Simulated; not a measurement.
# In4As4Ca2, PBEsol with spin-orbit coupling: a self-consistent calculation at fixed positions

Program: an electronic-structure code (development build), plane waves with its own PAW datasets. The cell is strained, with displaced atoms. It was generated, and needn't be a real material.

## Input

Lengths are in Å, energies in eV and positions fractional. Keys for the starting density, mixing and convergence are left out.

```yaml
crystal:
  lattice:
    - [4.115951, -0.004753, 0.008814]
    - [-2.062091, 3.585809, -0.006329]
    - [0.037666, -0.009483, 17.690012]
  atoms:
    - { symbol: In, position: [0.324452, 0.588067, 0.169963] }
    - { symbol: In, position: [0.720965, 0.394885, 0.660463] }
    - { symbol: In, position: [0.391397, 0.686457, 0.32857] }
    - { symbol: In, position: [0.614312, 0.284533, 0.838284] }
    - { symbol: As, position: [0.411599, 0.639394, 0.602252] }
    - { symbol: As, position: [0.649322, 0.331841, 0.101847] }
    - { symbol: As, position: [0.328104, 0.690939, 0.902279] }
    - { symbol: As, position: [0.683419, 0.377391, 0.393439] }
    - { symbol: Ca, position: [0.951975, 0.987803, 0.999157] }
    - { symbol: Ca, position: [0.981661, 0.975625, 0.490303] }
kpoints:
  mp_grid: { grid: [5, 5, 1], shift: [0.0, 0.5, 0.0] }
magnetization:
  noncollinear: true
  spin_orbit: true
scf:
  occupations: { method: fermi_dirac, width: 0.0159 }
hamiltonian:
  pseudopotentials: { kind: paw_fr }
  xc: pbesol
basis:
  ecutwfc: 420
```

## Result

- Free energy: -44952.9785 eV per cell, -4495.2978 eV per atom (its zero depends on the PAW datasets)
- Energy extrapolated to zero smearing: -44952.9774 eV per cell
- Valence electrons: 132
- k-points at the start of the run: 13
- Spin: spinor wavefunctions, with every site's spin moment under 0.01 μB

Electrons near each atom are the smooth valence density's integral over a sphere (radii in Å: In 1.40, As 1.40, Ca 1.40). The spheres may overlap, only waves up to 11 Å⁻¹ are summed, and the values aren't ionic charges.

| Atom | Electrons |
|---|---|
| In 1 | 11.55 |
| In 2 | 11.62 |
| In 3 | 11.56 |
| In 4 | 11.51 |
| As 5 | 14.36 |
| As 6 | 14.24 |
| As 7 | 14.28 |
| As 8 | 14.27 |
| Ca 9 | 8.50 |
| Ca 10 | 8.50 |

Long-wave Fourier components of the smooth valence density, as its integral over the cell times exp(-iG·r), in electrons:

| h k l | d, Å | Re | Im |
|---|---|---|---|
| 0 0 1 | 17.690 | 0.56 | -1.94 |
| 0 0 2 | 8.845 | 10.7 | 0.94 |
| 0 0 3 | 5.897 | 2.27 | 3.32 |
| 0 0 4 | 4.423 | -46.7 | 1.43 |
| 0 1 0 | 3.583 | -31.7 | 1.79 |
| 1 -1 0 | 3.573 | -13.0 | 1.72 |
| 1 0 0 | 3.566 | -32.4 | 7.18 |
| 0 0 5 | 3.538 | 0.11 | -1.23 |
| 0 1 -1 | 3.513 | 4.28 | -6.95 |
| 0 1 1 | 3.511 | 5.87 | -0.33 |
| 1 -1 1 | 3.505 | -3.95 | -2.46 |
| 1 -1 -1 | 3.499 | -10.7 | 2.57 |
| 1 0 1 | 3.498 | -2.38 | -5.44 |
| 1 0 -1 | 3.493 | 2.52 | -5.69 |

This state isn't known to be the ground state.
